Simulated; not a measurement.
# TbNS3Eu3, r2SCAN: a self-consistent calculation at fixed positions

Program: an electronic-structure code (development build), plane waves with its own PAW datasets. The cell is a stack of two films. It was generated, and needn't be a real material.

## Input

Lengths are in Å, energies in eV and positions fractional. Keys for the starting density, mixing and convergence are left out.

```yaml
crystal:
  lattice:
    - [3.773446, -0.023549, 0.001965]
    - [1.866329, 3.215877, 0.047126]
    - [0.007744, 0.209966, 15.166761]
  atoms:
    - { symbol: Tb, position: [0.973202, 0.158849, 0.037702] }
    - { symbol: "N", position: [0.670857, 0.805848, 0.10961] }
    - { symbol: S, position: [0.089148, 0.970026, 0.385404] }
    - { symbol: S, position: [0.404305, 0.33946, 0.644119] }
    - { symbol: S, position: [0.737455, 0.651726, 0.924411] }
    - { symbol: Eu, position: [0.417272, 0.326358, 0.248849] }
    - { symbol: Eu, position: [0.730701, 0.675941, 0.517721] }
    - { symbol: Eu, position: [0.072645, 0.984061, 0.788022] }
kpoints:
  mp_grid: { grid: [6, 6, 2], shift: [0.5, 0.5, 0.5] }
magnetization:
  spin_polarized: false
scf:
  occupations: { method: fermi_dirac }
  lower_state_search: standard
hamiltonian:
  pseudopotentials: { kind: paw }
  xc: r2scan
basis:
  ecutwfc: 500
```

## Result

- Free energy: -39385.7359 eV per cell, -4923.2170 eV per atom (its zero depends on the PAW datasets)
- Energy extrapolated to zero smearing: -39385.5009 eV per cell
- Valence electrons: 93
- k-points at the start of the run: 36
- Spin: not polarised

Electrons near each atom are the smooth valence density's integral over a sphere (radii in Å: Tb 1.40, N 1.02, S 1.32, Eu 1.40). The spheres may overlap, only waves up to 11 Å⁻¹ are summed, and the values aren't ionic charges.

| Atom | Electrons |
|---|---|
| Tb 1 | 17.01 |
| N 2 | 4.69 |
| S 3 | 5.38 |
| S 4 | 5.38 |
| S 5 | 5.57 |
| Eu 6 | 14.67 |
| Eu 7 | 14.74 |
| Eu 8 | 14.72 |

Long-wave Fourier components of the smooth valence density, as its integral over the cell times exp(-iG·r), in electrons:

| h k l | d, Å | Re | Im |
|---|---|---|---|
| 0 0 1 | 15.162 | 6.66 | -2.73 |
| 0 0 2 | 7.581 | 4.97 | -4.76 |
| 0 0 3 | 5.054 | -4.71 | -3.81 |
| 0 0 4 | 3.791 | 24.2 | -20.3 |
| 1 0 0 | 3.275 | 9.31 | 5.71 |
| 1 1 0 | 3.240 | 5.60 | -8.67 |
| 0 1 0 | 3.227 | 8.35 | -5.17 |
| 1 0 -1 | 3.210 | 13.5 | -14.0 |
| 1 0 1 | 3.193 | 12.7 | 10.5 |
| 1 1 1 | 3.178 | 21.4 | -0.88 |
| 0 1 1 | 3.174 | 1.57 | -5.10 |
| 1 1 -1 | 3.158 | 2.11 | -13.2 |
| 0 1 -1 | 3.138 | 21.2 | -20.3 |
| 0 0 5 | 3.032 | 3.14 | -10.3 |

This state isn't known to be the ground state.
